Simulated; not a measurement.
# LiBC4N4Si, BLYP: a self-consistent calculation at fixed positions

Program: an electronic-structure code (development build), plane waves with its own PAW datasets. The cell is a crystal's, with a point defect. It was generated, and needn't be a real material.

## Input

Lengths are in Å, energies in eV and positions fractional. Keys for the starting density, mixing and convergence are left out.

```yaml
crystal:
  lattice:
    - [5.914908, -0.000617, 0.009117]
    - [-0.000617, 5.905081, -0.009396]
    - [0.009117, -0.009396, 5.903953]
  atoms:
    - { symbol: Li, position: [0.49519, 0.496718, 0.498624] }
    - { symbol: B, position: [0.994032, 0.995393, 6.2e-05] }
    - { symbol: C, position: [0.83098, 0.169106, 0.172842] }
    - { symbol: C, position: [0.159541, 0.172393, 0.832122] }
    - { symbol: C, position: [0.156959, 0.835346, 0.169803] }
    - { symbol: C, position: [0.831041, 0.828486, 0.831161] }
    - { symbol: "N", position: [0.717797, 0.290298, 0.288121] }
    - { symbol: "N", position: [0.281704, 0.292089, 0.715639] }
    - { symbol: "N", position: [0.295991, 0.71086, 0.288127] }
    - { symbol: "N", position: [0.7069, 0.714707, 0.709129] }
    - { symbol: Si, position: [0.978763, 0.003851, 0.498207] }
kpoints:
  mp_grid: { grid: [3, 3, 3], shift: [0.5, 0.5, 0.0] }
magnetization:
  spin_polarized: false
scf:
  occupations: { method: cold, width: 0.0561 }
hamiltonian:
  pseudopotentials: { kind: paw }
  xc: blyp
total_charge: -2
basis:
  ecutwfc: 420
```

## Result

- Free energy: -3538.7490 eV per cell, -321.7045 eV per atom (its zero depends on the PAW datasets)
- Energy extrapolated to zero smearing: -3538.7478 eV per cell
- Valence electrons: 48
- k-points at the start of the run: 14
- Spin: not polarised

Electrons near each atom are the smooth valence density's integral over a sphere (radii in Å: Li 1.40, B 1.15, C 1.06, N 1.02, Si 1.40). The spheres may overlap, only waves up to 11 Å⁻¹ are summed, and the values aren't ionic charges.

| Atom | Electrons |
|---|---|
| Li 1 | 2.89 |
| B 2 | 3.26 |
| C 3 | 4.64 |
| C 4 | 4.50 |
| C 5 | 4.27 |
| C 6 | 4.52 |
| N 7 | 5.30 |
| N 8 | 5.22 |
| N 9 | 5.04 |
| N 10 | 5.21 |
| Si 11 | 3.06 |

Long-wave Fourier components of the smooth valence density, as its integral over the cell times exp(-iG·r), in electrons:

| h k l | d, Å | Re | Im |
|---|---|---|---|
| 1 0 0 | 5.915 | 5.41 | 0.62 |
| 0 1 0 | 5.905 | 4.88 | 0.02 |
| 0 0 1 | 5.904 | -0.66 | -0.17 |
| 1 0 1 | 4.185 | 6.21 | -0.25 |
| 0 1 -1 | 4.182 | 5.80 | 0.12 |
| 1 -1 0 | 4.179 | 10.3 | 1.19 |
| 1 1 0 | 4.179 | 10.1 | 0.02 |
| 1 0 -1 | 4.172 | 5.78 | -0.28 |
| 0 1 1 | 4.168 | 5.85 | -0.14 |
| 1 -1 1 | 3.418 | -1.05 | 19.7 |
| 1 1 -1 | 3.411 | -0.79 | 20.5 |
| 1 1 1 | 3.411 | -0.97 | -20.4 |
| 1 -1 -1 | 3.404 | -0.21 | -20.5 |
| 2 0 0 | 2.957 | -11.7 | 0.33 |

This state isn't known to be the ground state.
